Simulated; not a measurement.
# Pt2Si2Th, a composed functional: a self-consistent calculation at fixed positions

Program: an electronic-structure code (development build), plane waves with its own PAW datasets. The cell is a known structure type with other elements put in, at an estimated volume. It was generated, and needn't be a real material.

## Input

Lengths are in Å, energies in eV and positions fractional. Keys for the starting density, mixing and convergence are left out.

```yaml
crystal:
  lattice:
    - [0.0, 4.274035, 0.0]
    - [4.274035, 0.0, 0.0]
    - [2.137018, 2.137018, -5.063103]
  atoms:
    - { symbol: Pt, position: [0.75, 0.25, 0.5] }
    - { symbol: Pt, position: [0.25, 0.75, 0.5] }
    - { symbol: Si, position: [0.375, 0.375, 0.25] }
    - { symbol: Si, position: [0.625, 0.625, 0.75] }
    - { symbol: Th, position: [0.0, 0.0, 0.0] }
kpoints:
  mp_grid: { grid: [5, 5, 4], shift: [0.5, 0.5, 0.5] }
magnetization:
  spin_polarized: false
scf:
  occupations: { method: fermi_dirac }
  lower_state_search: "off"
hamiltonian:
  pseudopotentials: { kind: paw }
  xc: { exchange: b88, correlation: lda }
basis:
  ecutwfc: 420
```

## Result

- Free energy: -40009.7846 eV per cell, -8001.9569 eV per atom (its zero depends on the PAW datasets)
- Energy extrapolated to zero smearing: -40009.7391 eV per cell
- Valence electrons: 56
- k-points at the start of the run: 30
- Spin: not polarised

Electrons near each atom are the smooth valence density's integral over a sphere (radii in Å: Pt 1.40, Si 1.40, Th 1.40). The spheres may overlap, only waves up to 11 Å⁻¹ are summed, and the values aren't ionic charges.

| Atom | Electrons |
|---|---|
| Pt 1 | 17.25 |
| Pt 2 | 17.25 |
| Si 3 | 3.73 |
| Si 4 | 3.73 |
| Th 5 | 8.53 |

Long-wave Fourier components of the smooth valence density, as its integral over the cell times exp(-iG·r), in electrons:

| h k l | d, Å | Re | Im |
|---|---|---|---|
| 0 0 1 | 5.063 | -22.1 | 0.00 |
| 0 1 0 | 3.938 | 3.18 | 0.00 |
| 0 1 1 | 3.938 | 3.18 | 0.00 |
| 1 0 0 | 3.938 | 3.18 | 0.00 |
| 1 0 1 | 3.938 | 3.18 | 0.00 |
| 1 1 1 | 3.022 | -16.0 | 0.00 |
| 1 -1 0 | 3.022 | -16.0 | 0.00 |
| 0 1 -1 | 2.649 | 3.83 | 0.00 |
| 1 0 2 | 2.649 | 3.84 | 0.00 |
| 0 1 2 | 2.649 | 3.84 | 0.00 |
| 1 0 -1 | 2.649 | 3.83 | 0.00 |
| 1 1 0 | 2.595 | 21.5 | 0.00 |
| 1 1 2 | 2.595 | 21.5 | 0.00 |
| 1 -1 1 | 2.595 | 21.5 | 0.00 |

This state isn't known to be the ground state.
